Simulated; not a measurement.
# O2Ni2, a composed functional: a self-consistent calculation at fixed positions

Program: an electronic-structure code (development build), plane waves with its own PAW datasets. The cell is a known structure type with other elements put in, at an estimated volume. It was generated, and needn't be a real material.

## Input

Lengths are in Å, energies in eV and positions fractional. Keys for the starting density, mixing and convergence are left out.

```yaml
crystal:
  lattice:
    - [3.111528, 0.0, 0.0]
    - [0.0, 3.111528, 0.0]
    - [0.0, 0.0, 3.947608]
  atoms:
    - { symbol: O, position: [0.0, 0.0, 0.0] }
    - { symbol: O, position: [0.5, 0.5, 0.0] }
    - { symbol: Ni, position: [0.5, 0.0, 0.2356], spin: 2.0 }
    - { symbol: Ni, position: [0.0, 0.5, 0.7644], spin: 2.0 }
kpoints:
  mp_grid: { grid: [6, 6, 5], shift: [0, 0, 0] }
magnetization:
  spin_polarized: true
scf:
  occupations: { method: gaussian, width: 0.2946 }
hamiltonian:
  pseudopotentials: { kind: paw }
  xc:
    exchange: pbe
    correlation: pbe
    exx: { coeff: 0.324, omega: 0.178 }
basis:
  ecutwfc: 420
```

## Result

- Free energy: -12803.6530 eV per cell, -3200.9133 eV per atom (its zero depends on the PAW datasets)
- Energy extrapolated to zero smearing: -12803.6439 eV per cell
- Valence electrons: 48
- k-points at the start of the run: 30
- Spin: collinear
- Total spin moment of the cell: about 4.2 μB

Electrons near each atom are the smooth valence density's integral over a sphere (radii in Å: O 0.95, Ni 1.38). The spheres may overlap, only waves up to 11 Å⁻¹ are summed, and the values aren't ionic charges. The spin moments are the program's own, from other spheres that don't overlap.

| Atom | Electrons | Spin moment, μB |
|---|---|---|
| O 1 | 5.96 | 0.50 |
| O 2 | 5.96 | 0.50 |
| Ni 3 | 18.91 | 1.64 |
| Ni 4 | 18.91 | 1.64 |

Long-wave Fourier components of the smooth valence density, as its integral over the cell times exp(-iG·r), in electrons:

| h k l | d, Å | Re | Im |
|---|---|---|---|
| 0 0 1 | 3.948 | 13.0 | 0.00 |
| 0 1 1 | 2.444 | 0.00 | -24.0 |
| 0 1 -1 | 2.444 | 0.00 | 24.0 |
| 1 0 1 | 2.444 | 0.00 | 24.0 |
| 1 0 -1 | 2.444 | 0.00 | -24.0 |
| 1 1 0 | 2.200 | -15.7 | 0.00 |
| 1 -1 0 | 2.200 | -15.5 | 0.00 |
| 0 0 2 | 1.974 | -14.3 | 0.00 |
| 1 1 1 | 1.922 | 3.95 | 0.00 |
| 1 1 -1 | 1.922 | 3.95 | 0.00 |
| 1 -1 1 | 1.922 | 3.92 | 0.00 |
| 1 -1 -1 | 1.922 | 3.92 | 0.00 |
| 0 1 2 | 1.667 | 0.00 | -3.22 |
| 0 1 -2 | 1.667 | 0.00 | 3.22 |

This state isn't known to be the ground state.
